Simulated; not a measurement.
# BaTiP3, a composed functional: a self-consistent calculation at fixed positions

Program: an electronic-structure code (development build), plane waves with its own PAW datasets. The cell is a known structure type with other elements put in, at an estimated volume. It was generated, and needn't be a real material.

## Input

Lengths are in Å, energies in eV and positions fractional. Keys for the starting density, mixing and convergence are left out.

```yaml
crystal:
  lattice:
    - [4.434837, 0.0, 0.0]
    - [0.0, 4.434837, 0.0]
    - [0.0, 0.0, 4.434837]
  atoms:
    - { symbol: Ba, position: [0.0, 0.0, 0.0] }
    - { symbol: Ti, position: [0.5, 0.5, 0.5] }
    - { symbol: P, position: [0.5, 0.5, 0.0] }
    - { symbol: P, position: [0.0, 0.5, 0.5] }
    - { symbol: P, position: [0.5, 0.0, 0.5] }
kpoints:
  mp_grid: { grid: [3, 3, 3], shift: [0, 0, 0] }
magnetization:
  spin_polarized: false
scf:
  occupations: { method: fermi_dirac }
hamiltonian:
  pseudopotentials: { kind: paw }
  xc:
    exchange: hjs_pbesol
    correlation: pbesol
    exx: { coeff: 0.154, omega: 0.256 }
basis:
  ecutwfc: 420
```

## Result

The hybrid ran on the mesh above. Its free energy and density were then corrected to a 4×4×4 mesh, by adding the change that a PBEsol run showed between the two meshes.

- Free energy: -10589.6388 eV per cell, -2117.9278 eV per atom (its zero depends on the PAW datasets)
- Valence electrons: 37
- k-points at the start of the run: 4
- Spin: not polarised

Electrons near each atom are the smooth valence density's integral over a sphere (radii in Å: Ba 1.40, Ti 1.40, P 1.39). The spheres may overlap, only waves up to 11 Å⁻¹ are summed, and the values aren't ionic charges.

| Atom | Electrons |
|---|---|
| Ba 1 | 7.51 |
| Ti 2 | 12.28 |
| P 3 | 4.75 |
| P 4 | 4.75 |
| P 5 | 4.75 |

Long-wave Fourier components of the smooth valence density, as its integral over the cell times exp(-iG·r), in electrons:

| h k l | d, Å | Re | Im |
|---|---|---|---|
| 0 0 1 | 4.435 | -6.68 | 0.00 |
| 0 1 0 | 4.435 | -6.68 | 0.00 |
| 1 0 0 | 4.435 | -6.68 | 0.00 |
| 0 1 1 | 3.136 | 9.40 | 0.00 |
| 0 1 -1 | 3.136 | 9.40 | 0.00 |
| 1 0 1 | 3.136 | 9.40 | 0.00 |
| 1 0 -1 | 3.136 | 9.40 | 0.00 |
| 1 1 0 | 3.136 | 9.40 | 0.00 |
| 1 -1 0 | 3.136 | 9.40 | 0.00 |
| 1 1 1 | 2.561 | -0.53 | 0.00 |
| 1 1 -1 | 2.561 | -0.53 | 0.00 |
| 1 -1 1 | 2.561 | -0.53 | 0.00 |
| 1 -1 -1 | 2.561 | -0.53 | 0.00 |
| 0 0 2 | 2.217 | 8.76 | 0.00 |

This state isn't known to be the ground state.
